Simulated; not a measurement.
# AlPt3La, r2SCAN: a self-consistent calculation at fixed positions

Program: an electronic-structure code (development build), plane waves with its own PAW datasets. The cell is a known structure type with other elements put in, at an estimated volume. It was generated, and needn't be a real material.

## Input

Lengths are in Å, energies in eV and positions fractional. Keys for the starting density, mixing and convergence are left out.

```yaml
crystal:
  lattice:
    - [4.354145, 0.0, 0.0]
    - [0.0, 4.354145, 0.0]
    - [0.0, 0.0, 4.354145]
  atoms:
    - { symbol: Al, position: [0.5, 0.5, 0.5] }
    - { symbol: Pt, position: [0.0, 0.5, 0.5] }
    - { symbol: Pt, position: [0.5, 0.0, 0.5] }
    - { symbol: Pt, position: [0.5, 0.5, 0.0] }
    - { symbol: La, position: [0.0, 0.0, 0.0] }
kpoints:
  mp_grid: { grid: [4, 4, 4], shift: [0.0, 0.0, 0.0] }
magnetization:
  spin_polarized: false
scf:
  occupations: { method: fermi_dirac }
  lower_state_search: "off"
hamiltonian:
  pseudopotentials: { kind: paw }
  xc: r2scan
basis:
  ecutwfc: 500
```

## Result

- Free energy: -44416.9089 eV per cell, -8883.3818 eV per atom (its zero depends on the PAW datasets)
- Energy extrapolated to zero smearing: -44416.8743 eV per cell
- Valence electrons: 68
- k-points at the start of the run: 10
- Spin: not polarised

Electrons near each atom are the smooth valence density's integral over a sphere (radii in Å: Al 1.40, Pt 1.40, La 1.40). The spheres may overlap, only waves up to 11 Å⁻¹ are summed, and the values aren't ionic charges.

| Atom | Electrons |
|---|---|
| Al 1 | 4.83 |
| Pt 2 | 17.42 |
| Pt 3 | 17.42 |
| Pt 4 | 17.42 |
| La 5 | 8.30 |

Long-wave Fourier components of the smooth valence density, as its integral over the cell times exp(-iG·r), in electrons:

| h k l | d, Å | Re | Im |
|---|---|---|---|
| 0 0 1 | 4.354 | -8.99 | 0.00 |
| 0 1 0 | 4.354 | -8.99 | 0.00 |
| 1 0 0 | 4.354 | -8.99 | 0.00 |
| 0 1 1 | 3.079 | -6.44 | 0.00 |
| 0 1 -1 | 3.079 | -6.44 | 0.00 |
| 1 0 1 | 3.079 | -6.44 | 0.00 |
| 1 0 -1 | 3.079 | -6.44 | 0.00 |
| 1 1 0 | 3.079 | -6.44 | 0.00 |
| 1 -1 0 | 3.079 | -6.44 | 0.00 |
| 1 1 1 | 2.514 | 29.6 | 0.00 |
| 1 1 -1 | 2.514 | 29.6 | 0.00 |
| 1 -1 1 | 2.514 | 29.6 | 0.00 |
| 1 -1 -1 | 2.514 | 29.6 | 0.00 |
| 0 0 2 | 2.177 | 23.9 | 0.00 |

This state isn't known to be the ground state.
